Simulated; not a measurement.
# Tl3Pd3Gd3HF2Na, a composed functional: a self-consistent calculation at fixed positions

Program: an electronic-structure code (development build), plane waves with its own PAW datasets. The cell is a stack of two films. It was generated, and needn't be a real material.

## Input

Lengths are in Å, energies in eV and positions fractional. Keys for the starting density, mixing and convergence are left out.

```yaml
crystal:
  lattice:
    - [3.62666, 0.008747, 0.081993]
    - [0.01665, 6.589167, 0.034817]
    - [0.236987, 0.052877, 10.441079]
  atoms:
    - { symbol: Tl, position: [0.721158, 0.2333, 0.474139] }
    - { symbol: Tl, position: [0.715579, 0.866452, 0.656822] }
    - { symbol: Tl, position: [0.709692, 0.73925, 0.091234] }
    - { symbol: Pd, position: [0.209995, 0.11075, 0.656025] }
    - { symbol: Pd, position: [0.710957, 0.117388, 0.15756] }
    - { symbol: Pd, position: [0.723027, 0.611321, 0.407987] }
    - { symbol: Gd, position: [0.215406, 0.406778, 0.219506] }
    - { symbol: Gd, position: [0.216493, 0.52557, 0.658655] }
    - { symbol: Gd, position: [0.210098, 0.904625, 0.345625] }
    - { symbol: H, position: [0.587521, 0.262304, 0.883407] }
    - { symbol: F, position: [0.588765, 0.121519, 0.823703] }
    - { symbol: F, position: [0.583482, 0.403638, 0.941978] }
    - { symbol: Na, position: [0.590296, 0.759538, 0.881623] }
kpoints:
  mp_grid: { grid: [5, 3, 2], shift: [0.5, 0.5, 0.5] }
magnetization:
  spin_polarized: false
scf:
  occupations: { method: fermi_dirac }
  lower_state_search: "off"
hamiltonian:
  pseudopotentials: { kind: paw }
  xc: { exchange: { rpw86: 0.22, b88: 0.78 }, correlation: lyp }
basis:
  ecutwfc: 420
```

## Result

- Free energy: -86615.7778 eV per cell, -6662.7521 eV per atom (its zero depends on the PAW datasets)
- Energy extrapolated to zero smearing: -86615.3164 eV per cell
- Valence electrons: 171
- k-points at the start of the run: 15
- Spin: not polarised

Electrons near each atom are the smooth valence density's integral over a sphere (radii in Å: Tl 1.40, Pd 1.40, Gd 1.40, H 0.66, F 0.96, Na 1.40). The spheres may overlap, only waves up to 11 Å⁻¹ are summed, and the values aren't ionic charges.

| Atom | Electrons |
|---|---|
| Tl 1 | 11.59 |
| Tl 2 | 11.81 |
| Tl 3 | 11.52 |
| Pd 4 | 17.68 |
| Pd 5 | 17.42 |
| Pd 6 | 17.50 |
| Gd 7 | 16.01 |
| Gd 8 | 16.01 |
| Gd 9 | 16.02 |
| H 10 | 0.96 |
| F 11 | 6.80 |
| F 12 | 6.76 |
| Na 13 | 8.81 |

Long-wave Fourier components of the smooth valence density, as its integral over the cell times exp(-iG·r), in electrons:

| h k l | d, Å | Re | Im |
|---|---|---|---|
| 0 0 1 | 10.433 | -22.3 | -9.40 |
| 0 1 0 | 6.589 | 4.26 | -0.88 |
| 0 1 1 | 5.597 | 0.08 | 3.60 |
| 0 1 -1 | 5.545 | 0.46 | -6.94 |
| 0 0 2 | 5.216 | -18.8 | -17.0 |
| 0 1 2 | 4.110 | -26.0 | -0.70 |
| 0 1 -2 | 4.070 | 7.39 | 14.8 |
| 1 0 0 | 3.624 | -16.0 | 12.2 |
| 0 0 3 | 3.478 | 11.0 | -3.15 |
| 1 0 1 | 3.472 | -5.87 | 8.32 |
| 1 0 -1 | 3.376 | -24.1 | 22.0 |
| 0 2 0 | 3.294 | 3.90 | -14.4 |
| 1 1 0 | 3.181 | -11.6 | 4.68 |
| 1 -1 0 | 3.169 | 9.48 | 7.89 |

This state isn't known to be the ground state.
